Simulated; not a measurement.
# Eu4Ga4In4, r2SCAN: a self-consistent calculation at fixed positions

Program: an electronic-structure code (development build), plane waves with its own PAW datasets. The cell is a known structure type with other elements put in, at an estimated volume. It was generated, and needn't be a real material.

## Input

Lengths are in Å, energies in eV and positions fractional. Keys for the starting density, mixing and convergence are left out.

```yaml
crystal:
  lattice:
    - [2.191367, 3.795557, 0.0]
    - [-2.191367, 3.795557, 0.0]
    - [0.0, 0.0, 18.540756]
  atoms:
    - { symbol: Eu, position: [0.0, 0.0, 0.0] }
    - { symbol: Eu, position: [0.0, 0.0, 0.5] }
    - { symbol: Eu, position: [0.0, 0.0, 0.25] }
    - { symbol: Eu, position: [0.0, 0.0, 0.75] }
    - { symbol: Ga, position: [0.6667, 0.6666, 0.14673] }
    - { symbol: Ga, position: [0.3334, 0.3333, 0.64673] }
    - { symbol: Ga, position: [0.6667, 0.6666, 0.35327] }
    - { symbol: Ga, position: [0.3333, 0.3333, 0.85327] }
    - { symbol: In, position: [0.3333, 0.3334, 0.11419] }
    - { symbol: In, position: [0.6666, 0.6667, 0.61419] }
    - { symbol: In, position: [0.3333, 0.3334, 0.38581] }
    - { symbol: In, position: [0.6667, 0.6667, 0.88581] }
kpoints:
  mp_grid: { grid: [5, 5, 1], shift: [0.0, 0.0, 0.5] }
magnetization:
  spin_polarized: false
scf:
  occupations: { method: fermi_dirac }
  lower_state_search: standard
hamiltonian:
  pseudopotentials: { kind: paw }
  xc: r2scan
basis:
  ecutwfc: 500
```

## Result

- Free energy: -72706.1474 eV per cell, -6058.8456 eV per atom (its zero depends on the PAW datasets)
- Energy extrapolated to zero smearing: -72705.8854 eV per cell
- Valence electrons: 172
- k-points at the start of the run: 9
- Spin: not polarised

Electrons near each atom are the smooth valence density's integral over a sphere (radii in Å: Eu 1.40, Ga 1.40, In 1.40). The spheres may overlap, only waves up to 11 Å⁻¹ are summed, and the values aren't ionic charges.

| Atom | Electrons |
|---|---|
| Eu 1 | 14.66 |
| Eu 2 | 14.66 |
| Eu 3 | 14.72 |
| Eu 4 | 14.72 |
| Ga 5 | 12.18 |
| Ga 6 | 12.18 |
| Ga 7 | 12.18 |
| Ga 8 | 12.18 |
| In 9 | 11.72 |
| In 10 | 11.72 |
| In 11 | 11.72 |
| In 12 | 11.72 |

Long-wave Fourier components of the smooth valence density, as its integral over the cell times exp(-iG·r), in electrons:

| h k l | d, Å | Re | Im |
|---|---|---|---|
| 0 0 2 | 9.270 | -6.83 | 0.00 |
| 0 0 4 | 4.635 | -25.1 | 0.00 |
| 0 1 0 | 3.796 | 7.06 | 0.00 |
| 1 0 0 | 3.796 | 7.06 | 0.00 |
| 1 1 0 | 3.796 | 7.06 | 0.00 |
| 0 1 1 | 3.718 | 7.63 | 0.02 |
| 0 1 -1 | 3.718 | -7.63 | -0.02 |
| 1 0 1 | 3.718 | 7.63 | -0.01 |
| 1 0 -1 | 3.718 | -7.61 | 0.01 |
| 1 1 1 | 3.718 | -7.63 | -0.01 |
| 1 1 -1 | 3.718 | 7.61 | 0.01 |
| 0 1 2 | 3.513 | 2.96 | 0.00 |
| 0 1 -2 | 3.513 | 2.96 | 0.00 |
| 1 1 2 | 3.513 | 2.97 | -0.01 |

This state isn't known to be the ground state.
